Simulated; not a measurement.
# Ba4O8Zn3Hg, a composed functional: a self-consistent calculation at fixed positions

Program: an electronic-structure code (development build), plane waves with its own PAW datasets. The cell is a crystal's, with a point defect. It was generated, and needn't be a real material.

## Input

Lengths are in Å, energies in eV and positions fractional. Keys for the starting density, mixing and convergence are left out.

```yaml
crystal:
  lattice:
    - [3.536048, -0.004307, -0.016742]
    - [-0.007259, 5.878699, 0.001963]
    - [-0.054662, 0.003803, 11.445066]
  atoms:
    - { symbol: Ba, position: [0.253619, 0.108313, 0.143161] }
    - { symbol: Ba, position: [0.748265, 0.393202, 0.639467] }
    - { symbol: Ba, position: [0.749614, 0.889993, 0.862854] }
    - { symbol: Ba, position: [0.233935, 0.595428, 0.357798] }
    - { symbol: O, position: [0.250208, 0.245711, 0.462839] }
    - { symbol: O, position: [0.754994, 0.252209, 0.97232] }
    - { symbol: O, position: [0.76323, 0.763539, 0.534075] }
    - { symbol: O, position: [0.235428, 0.742244, 0.032659] }
    - { symbol: O, position: [0.23611, 0.646484, 0.747642] }
    - { symbol: O, position: [0.740109, 0.856445, 0.243039] }
    - { symbol: O, position: [0.764484, 0.354508, 0.25128] }
    - { symbol: O, position: [0.257447, 0.159779, 0.759989] }
    - { symbol: Zn, position: [0.251515, 0.900805, 0.605008] }
    - { symbol: Zn, position: [0.735031, 0.591794, 0.104408] }
    - { symbol: Zn, position: [0.746771, 0.08868, 0.39623] }
    - { symbol: Hg, position: [0.263878, 0.406796, 0.89552] }
kpoints:
  mp_grid: { grid: [5, 3, 2], shift: [0.5, 0.5, 0.5] }
magnetization:
  spin_polarized: false
scf:
  occupations: { method: fermi_dirac }
  lower_state_search: "off"
hamiltonian:
  pseudopotentials: { kind: paw }
  xc: { exchange: { pbe: 0.36, rpbe: 0.64 }, correlation: lda }
basis:
  ecutwfc: 420
```

## Result

- Free energy: -52680.6282 eV per cell, -3292.5393 eV per atom (its zero depends on the PAW datasets)
- Energy extrapolated to zero smearing: -52680.6280 eV per cell
- Valence electrons: 144
- k-points at the start of the run: 15
- Spin: not polarised

Electrons near each atom are the smooth valence density's integral over a sphere (radii in Å: Ba 1.40, O 0.95, Zn 1.40, Hg 1.40). The spheres may overlap, only waves up to 11 Å⁻¹ are summed, and the values aren't ionic charges.

| Atom | Electrons |
|---|---|
| Ba 1 | 7.57 |
| Ba 2 | 7.55 |
| Ba 3 | 7.56 |
| Ba 4 | 7.56 |
| O 5 | 5.67 |
| O 6 | 5.70 |
| O 7 | 5.66 |
| O 8 | 5.66 |
| O 9 | 5.71 |
| O 10 | 5.68 |
| O 11 | 5.71 |
| O 12 | 5.71 |
| Zn 13 | 11.18 |
| Zn 14 | 11.17 |
| Zn 15 | 11.14 |
| Hg 16 | 18.83 |

Long-wave Fourier components of the smooth valence density, as its integral over the cell times exp(-iG·r), in electrons:

| h k l | d, Å | Re | Im |
|---|---|---|---|
| 0 0 1 | 11.445 | 6.72 | 4.10 |
| 0 1 0 | 5.879 | -6.23 | -3.92 |
| 0 0 2 | 5.722 | 4.86 | 6.47 |
| 0 1 1 | 5.231 | -17.1 | -6.70 |
| 0 1 -1 | 5.228 | -20.1 | 0.62 |
| 0 1 2 | 4.102 | 19.4 | -4.71 |
| 0 1 -2 | 4.099 | -20.4 | 3.99 |
| 0 0 3 | 3.815 | -2.68 | 4.99 |
| 1 0 0 | 3.536 | -0.69 | -4.96 |
| 1 0 -1 | 3.388 | -28.6 | -3.39 |
| 1 0 1 | 3.369 | 25.6 | -4.13 |
| 0 1 3 | 3.201 | 0.90 | -1.73 |
| 0 1 -3 | 3.199 | -1.24 | 4.11 |
| 1 -1 0 | 3.033 | 2.89 | 3.53 |

This state isn't known to be the ground state.
